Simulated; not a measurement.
# Ga2TaI3, a composed functional: a self-consistent calculation at fixed positions

Program: an electronic-structure code (development build), plane waves with its own PAW datasets. The cell is a known structure type with other elements put in, at an estimated volume. It was generated, and needn't be a real material.

## Input

Lengths are in Å, energies in eV and positions fractional. Keys for the starting density, mixing and convergence are left out.

```yaml
crystal:
  lattice:
    - [3.777516, 6.542848, 0.0]
    - [-3.777516, 6.542848, 0.0]
    - [0.0, 0.0, 5.08023]
  atoms:
    - { symbol: Ga, position: [0.3333, 0.3334, 0.5] }
    - { symbol: Ga, position: [0.6666, 0.6667, 0.5] }
    - { symbol: Ta, position: [0.0, 0.0, 0.0] }
    - { symbol: I, position: [0.5, 0.5, 0.0] }
    - { symbol: I, position: [0.5, 0.0, 0.0] }
    - { symbol: I, position: [0.0, 0.5, 0.0] }
kpoints:
  mp_grid: { grid: [2, 2, 2], shift: [0, 0, 0] }
magnetization:
  spin_polarized: false
scf:
  occupations: { method: fermi_dirac }
hamiltonian:
  pseudopotentials: { kind: paw }
  xc:
    exchange: hjs_pbesol
    correlation: pbesol
    exx: { coeff: 0.211, omega: 0.224 }
basis:
  ecutwfc: 420
```

## Result

The hybrid ran on the mesh above. Its free energy and density were then corrected to a 3×3×4 mesh, by adding the change that a PBEsol run showed between the two meshes.

- Free energy: -39696.5955 eV per cell, -6616.0992 eV per atom (its zero depends on the PAW datasets)
- Valence electrons: 90
- k-points at the start of the run: 6
- Spin: not polarised

Electrons near each atom are the smooth valence density's integral over a sphere (radii in Å: Ga 1.40, Ta 1.40, I 1.40). The spheres may overlap, only waves up to 11 Å⁻¹ are summed, and the values aren't ionic charges.

| Atom | Electrons |
|---|---|
| Ga 1 | 11.47 |
| Ga 2 | 11.47 |
| Ta 3 | 10.49 |
| I 4 | 15.04 |
| I 5 | 15.02 |
| I 6 | 15.02 |

Long-wave Fourier components of the smooth valence density, as its integral over the cell times exp(-iG·r), in electrons:

| h k l | d, Å | Re | Im |
|---|---|---|---|
| 0 1 0 | 6.543 | -15.9 | 0.00 |
| 1 0 0 | 6.543 | -15.9 | 0.00 |
| 1 1 0 | 6.543 | -15.9 | 0.00 |
| 0 0 1 | 5.080 | 29.4 | 0.00 |
| 0 1 1 | 4.013 | 6.04 | 0.00 |
| 0 1 -1 | 4.013 | 6.04 | 0.00 |
| 1 0 1 | 4.013 | 6.04 | 0.00 |
| 1 0 -1 | 4.013 | 6.04 | 0.00 |
| 1 1 1 | 4.013 | 6.03 | 0.00 |
| 1 1 -1 | 4.013 | 6.03 | 0.00 |
| 1 -1 0 | 3.777 | 16.2 | 0.01 |
| 1 2 0 | 3.777 | 16.2 | -0.01 |
| 2 1 0 | 3.777 | 16.2 | 0.01 |
| 0 2 0 | 3.271 | 30.3 | 0.01 |

This state isn't known to be the ground state.
